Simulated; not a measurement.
# Au8Ho2, r2SCAN: a self-consistent calculation at fixed positions

Program: an electronic-structure code (development build), plane waves with its own PAW datasets. The cell matches entry 1510539 of the Crystallography Open Database, at 0.963 times its volume per atom.

## Input

Lengths are in Å, energies in eV and positions fractional. Keys for the starting density, mixing and convergence are left out.

```yaml
crystal:
  lattice:
    - [-3.28455827, 3.28455827, 2.06056245]
    - [6.56911653, -6.56911653, 4.1211249]
    - [3.28455827, 3.28455827, -2.06056245]
  atoms:
    - { symbol: Au, position: [0.4, 0.1, 0.6], spin: 0.0 }
    - { symbol: Au, position: [0.4, 0.6, 0.6], spin: 0.0 }
    - { symbol: Au, position: [0.2, 0.3, 0.8], spin: 0.0 }
    - { symbol: Au, position: [0.2, 0.8, 0.8], spin: 0.0 }
    - { symbol: Au, position: [0.6, 0.4, 0.4], spin: 0.0 }
    - { symbol: Au, position: [0.6, 0.9, 0.4], spin: 0.0 }
    - { symbol: Au, position: [0.8, 0.2, 0.2], spin: 0.0 }
    - { symbol: Au, position: [0.8, 0.7, 0.2], spin: 0.0 }
    - { symbol: Ho, position: [0.0, 0.0, 0.0], spin: 4.0 }
    - { symbol: Ho, position: [0.0, 0.5, 0.0], spin: -4.0 }
kpoints:
  mp_grid: { grid: [5, 3, 4], shift: [0.0, 0.0, 0.5] }
magnetization:
  spin_polarized: true
scf:
  occupations: { method: cold, width: 0.1577 }
hamiltonian:
  pseudopotentials: { kind: paw }
  xc: r2scan
basis:
  ecutwfc: 500
```

## Result

- Free energy: -127977.7724 eV per cell, -12797.7772 eV per atom (its zero depends on the PAW datasets)
- Energy extrapolated to zero smearing: -127977.7755 eV per cell
- Valence electrons: 194
- k-points at the start of the run: 30
- Spin: collinear
- Total spin moment of the cell: about 0.0 μB

Electrons near each atom are the smooth valence density's integral over a sphere (radii in Å: Au 1.40, Ho 1.40). The spheres may overlap, only waves up to 11 Å⁻¹ are summed, and the values aren't ionic charges. The spin moments are the program's own, from other spheres that don't overlap.

| Atom | Electrons | Spin moment, μB |
|---|---|---|
| Au 1 | 17.98 | 0.00 |
| Au 2 | 17.98 | 0.00 |
| Au 3 | 17.98 | 0.00 |
| Au 4 | 17.98 | 0.00 |
| Au 5 | 17.98 | 0.00 |
| Au 6 | 17.98 | 0.00 |
| Au 7 | 17.98 | 0.00 |
| Au 8 | 17.98 | 0.00 |
| Ho 9 | 18.96 | 3.99 |
| Ho 10 | 18.96 | -3.99 |

Long-wave Fourier components of the smooth valence density, as its integral over the cell times exp(-iG·r), in electrons:

| h k l | d, Å | Re | Im |
|---|---|---|---|
| 0 0 1 | 4.645 | 3.13 | 0.00 |
| 1 -2 0 | 4.645 | 3.13 | 0.00 |
| 1 0 0 | 3.491 | 3.02 | 0.00 |
| 1 0 -1 | 3.491 | 3.02 | 0.00 |
| 0 2 -1 | 3.491 | 3.03 | 0.00 |
| 0 2 0 | 3.491 | 3.02 | 0.00 |
| 1 -2 1 | 3.285 | 3.04 | 0.00 |
| 1 -2 -1 | 3.285 | 3.03 | 0.00 |
| 2 -2 0 | 2.392 | 3.95 | 0.00 |
| 1 0 1 | 2.392 | 95.9 | 0.00 |
| 2 -2 -1 | 2.392 | 95.9 | 0.00 |
| 1 0 -2 | 2.392 | 3.95 | 0.00 |
| 0 2 -2 | 2.392 | 95.9 | 0.00 |
| 0 2 1 | 2.392 | 3.95 | 0.00 |

This state isn't known to be the ground state. An open f shell has many self-consistent states, and a run often ends in a higher one.
